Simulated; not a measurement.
# Ag2I2, a composed functional: a self-consistent calculation at fixed positions

Program: an electronic-structure code (development build), plane waves with its own PAW datasets. The cell is a known structure type with other elements put in, at an estimated volume. It was generated, and needn't be a real material.

## Input

Lengths are in Å, energies in eV and positions fractional. Keys for the starting density, mixing and convergence are left out.

```yaml
crystal:
  lattice:
    - [4.365484, 0.0, 0.0]
    - [0.0, 4.365484, 0.0]
    - [0.0, 0.0, 7.668318]
  atoms:
    - { symbol: Ag, position: [0.5, 0.0, 0.0] }
    - { symbol: Ag, position: [0.0, 0.5, 0.5] }
    - { symbol: I, position: [0.0, 0.0, 0.25] }
    - { symbol: I, position: [0.0, 0.0, 0.75] }
kpoints:
  mp_grid: { grid: [3, 3, 1], shift: [0, 0, 0] }
magnetization:
  spin_polarized: false
scf:
  occupations: { method: fermi_dirac }
hamiltonian:
  pseudopotentials: { kind: paw }
  xc:
    exchange: pbe
    correlation: pbe
    exx: { coeff: 0.399, omega: 0.293 }
basis:
  ecutwfc: 420
```

## Result

The hybrid ran on the mesh above. Its free energy and density were then corrected to a 4×4×3 mesh, by adding the change that a PBE run showed between the two meshes.

- Free energy: -30233.3754 eV per cell, -7558.3438 eV per atom (its zero depends on the PAW datasets)
- Valence electrons: 72
- k-points at the start of the run: 3
- Spin: not polarised

Electrons near each atom are the smooth valence density's integral over a sphere (radii in Å: Ag 1.40, I 1.40). The spheres may overlap, only waves up to 11 Å⁻¹ are summed, and the values aren't ionic charges.

| Atom | Electrons |
|---|---|
| Ag 1 | 17.93 |
| Ag 2 | 17.93 |
| I 3 | 15.14 |
| I 4 | 15.14 |

Long-wave Fourier components of the smooth valence density, as its integral over the cell times exp(-iG·r), in electrons:

| h k l | d, Å | Re | Im |
|---|---|---|---|
| 0 1 0 | 4.365 | 26.1 | 0.00 |
| 1 0 0 | 4.365 | 26.1 | 0.00 |
| 0 0 2 | 3.834 | 4.89 | 0.00 |
| 0 1 1 | 3.794 | 29.1 | 0.00 |
| 0 1 -1 | 3.794 | 29.1 | 0.00 |
| 1 0 1 | 3.794 | -29.1 | 0.00 |
| 1 0 -1 | 3.794 | -29.1 | 0.00 |
| 1 1 0 | 3.087 | -5.25 | 0.00 |
| 1 -1 0 | 3.087 | -5.25 | 0.00 |
| 0 1 2 | 2.881 | -19.4 | 0.00 |
| 0 1 -2 | 2.881 | -19.4 | 0.00 |
| 1 0 2 | 2.881 | -19.4 | 0.00 |
| 1 0 -2 | 2.881 | -19.4 | 0.00 |
| 1 1 2 | 2.404 | -37.3 | 0.00 |

This state isn't known to be the ground state.
